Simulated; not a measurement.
# Cd2Cl8PdRb2, r2SCAN: a self-consistent calculation at fixed positions

Program: an electronic-structure code (development build), plane waves with its own PAW datasets. The cell is a known structure type with other elements put in, at an estimated volume. It was generated, and needn't be a real material.

## Input

Lengths are in Å, energies in eV and positions fractional. Keys for the starting density, mixing and convergence are left out.

```yaml
crystal:
  lattice:
    - [5.767377, 3.435167, 0.0]
    - [5.767377, -3.435167, 0.0]
    - [3.382404, 0.0, -9.313302]
  atoms:
    - { symbol: Cd, position: [0.1336, 0.1336, 0.6018] }
    - { symbol: Cd, position: [0.8664, 0.8664, 0.3982] }
    - { symbol: Cl, position: [0.9191, 0.9191, 0.691] }
    - { symbol: Cl, position: [0.0809, 0.0809, 0.309] }
    - { symbol: Cl, position: [0.8981, 0.3693, 0.865] }
    - { symbol: Cl, position: [0.6307, 0.1019, 0.135] }
    - { symbol: Cl, position: [0.1019, 0.6307, 0.135] }
    - { symbol: Cl, position: [0.3693, 0.8981, 0.865] }
    - { symbol: Pd, position: [0.0, 0.0, 0.0] }
    - { symbol: Rb, position: [0.3732, 0.3732, 0.8335] }
    - { symbol: Rb, position: [0.6268, 0.6268, 0.1665] }
    - { symbol: Cl, position: [0.3472, 0.3472, 0.499] }
    - { symbol: Cl, position: [0.6528, 0.6528, 0.501] }
kpoints:
  mp_grid: { grid: [3, 3, 2], shift: [0.0, 0.0, 0.5] }
magnetization:
  spin_polarized: false
scf:
  occupations: { method: fermi_dirac, width: 0.0223 }
  lower_state_search: "off"
hamiltonian:
  pseudopotentials: { kind: paw }
  xc: r2scan
basis:
  ecutwfc: 500
```

## Result

- Free energy: -38764.9620 eV per cell, -2981.9202 eV per atom (its zero depends on the PAW datasets)
- Energy extrapolated to zero smearing: -38764.9620 eV per cell
- Valence electrons: 132
- k-points at the start of the run: 6
- Spin: not polarised

Electrons near each atom are the smooth valence density's integral over a sphere (radii in Å: Cd 1.40, Cl 1.28, Pd 1.40, Rb 1.40). The spheres may overlap, only waves up to 11 Å⁻¹ are summed, and the values aren't ionic charges.

| Atom | Electrons |
|---|---|
| Cd 1 | 18.66 |
| Cd 2 | 18.66 |
| Cl 3 | 6.24 |
| Cl 4 | 6.24 |
| Cl 5 | 6.25 |
| Cl 6 | 6.25 |
| Cl 7 | 6.25 |
| Cl 8 | 6.25 |
| Pd 9 | 17.39 |
| Rb 10 | 7.46 |
| Rb 11 | 7.46 |
| Cl 12 | 6.24 |
| Cl 13 | 6.24 |

Long-wave Fourier components of the smooth valence density, as its integral over the cell times exp(-iG·r), in electrons:

| h k l | d, Å | Re | Im |
|---|---|---|---|
| 0 0 1 | 9.313 | -5.70 | 0.00 |
| 0 1 0 | 5.803 | 34.4 | 0.00 |
| 1 0 0 | 5.803 | 34.4 | 0.00 |
| 1 1 1 | 5.587 | 35.5 | 0.00 |
| 1 1 0 | 5.421 | 11.1 | 0.00 |
| 0 1 1 | 5.387 | 15.7 | 0.00 |
| 1 0 1 | 5.387 | 15.7 | 0.00 |
| 0 0 2 | 4.657 | 18.1 | 0.00 |
| 0 1 -1 | 4.565 | -22.1 | 0.00 |
| 1 0 -1 | 4.565 | -22.1 | 0.00 |
| 1 1 2 | 4.340 | -8.80 | 0.00 |
| 1 1 -1 | 4.114 | 1.05 | 0.00 |
| 0 1 2 | 4.007 | 1.09 | 0.00 |
| 1 0 2 | 4.007 | 1.09 | 0.00 |

This state isn't known to be the ground state.
